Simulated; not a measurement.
# F12Ge2Na2, r2SCAN: a self-consistent calculation at fixed positions

Program: an electronic-structure code (development build), plane waves with its own PAW datasets. The cell is a known structure type with other elements put in, at an estimated volume, with no exact symmetry. It was generated, and needn't be a real material.

## Input

Lengths are in Å, energies in eV and positions fractional. Keys for the starting density, mixing and convergence are left out.

```yaml
crystal:
  lattice:
    - [5.06753412, -0.12916447, -0.07844146]
    - [-0.12916447, 4.94900658, 0.02652714]
    - [-0.13149574, 0.04446906, 8.54377278]
  atoms:
    - { symbol: F, position: [0.268115, 0.330232, 0.140364] }
    - { symbol: F, position: [0.624103, 0.22446, 0.628351] }
    - { symbol: F, position: [0.770779, 0.702359, 0.148458] }
    - { symbol: F, position: [0.333426, 0.747619, 0.62551] }
    - { symbol: F, position: [0.80221, 0.668096, 0.828315] }
    - { symbol: F, position: [0.359439, 0.755792, 0.319775] }
    - { symbol: F, position: [0.237854, 0.318067, 0.841436] }
    - { symbol: F, position: [0.650183, 0.228493, 0.363058] }
    - { symbol: Ge, position: [0.024489, 0.513359, 0.999203] }
    - { symbol: Ge, position: [0.509159, 0.030949, 0.502049] }
    - { symbol: Na, position: [0.98795, 0.012204, 0.252349] }
    - { symbol: Na, position: [0.050579, 0.018458, 0.762763] }
    - { symbol: F, position: [0.802766, 0.205087, 0.997379] }
    - { symbol: F, position: [0.799801, 0.771876, 0.522185] }
    - { symbol: F, position: [0.197472, 0.796892, 0.978615] }
    - { symbol: F, position: [0.229842, 0.214989, 0.509353] }
kpoints:
  mp_grid: { grid: [4, 4, 2], shift: [0.0, 0.0, 0.5] }
magnetization:
  spin_polarized: false
scf:
  occupations: { method: fermi_dirac, width: 0.1024 }
  lower_state_search: "off"
hamiltonian:
  pseudopotentials: { kind: paw }
  xc: r2scan
basis:
  ecutwfc: 500
```

## Result

- Free energy: -21297.6986 eV per cell, -1331.1062 eV per atom (its zero depends on the PAW datasets)
- Energy extrapolated to zero smearing: -21297.4318 eV per cell
- Valence electrons: 130
- k-points at the start of the run: 16
- Spin: not polarised

Electrons near each atom are the smooth valence density's integral over a sphere (radii in Å: F 0.96, Ge 1.40, Na 1.40). The spheres may overlap, only waves up to 11 Å⁻¹ are summed, and the values aren't ionic charges.

| Atom | Electrons |
|---|---|
| F 1 | 6.62 |
| F 2 | 6.96 |
| F 3 | 6.61 |
| F 4 | 6.61 |
| F 5 | 6.62 |
| F 6 | 6.53 |
| F 7 | 6.66 |
| F 8 | 6.81 |
| Ge 9 | 14.32 |
| Ge 10 | 16.07 |
| Na 11 | 8.44 |
| Na 12 | 8.84 |
| F 13 | 6.68 |
| F 14 | 6.58 |
| F 15 | 6.85 |
| F 16 | 6.77 |

Long-wave Fourier components of the smooth valence density, as its integral over the cell times exp(-iG·r), in electrons:

| h k l | d, Å | Re | Im |
|---|---|---|---|
| 0 0 1 | 8.540 | -0.98 | 2.02 |
| 1 0 0 | 5.061 | 8.86 | -4.31 |
| 0 1 0 | 4.944 | 12.3 | -2.39 |
| 1 0 -1 | 4.413 | 30.9 | -6.70 |
| 1 0 1 | 4.297 | 37.6 | -0.28 |
| 0 1 1 | 4.296 | -26.2 | 2.95 |
| 0 0 2 | 4.270 | 17.2 | -2.04 |
| 0 1 -1 | 4.261 | -27.5 | 4.49 |
| 1 -1 0 | 3.631 | -4.00 | -4.19 |
| 1 1 0 | 3.449 | -9.74 | 7.85 |
| 1 -1 -1 | 3.377 | -2.92 | 2.91 |
| 1 0 -2 | 3.314 | -6.61 | -3.11 |
| 1 -1 1 | 3.307 | 8.41 | 4.04 |
| 0 1 2 | 3.247 | -3.44 | -3.00 |

This state isn't known to be the ground state.
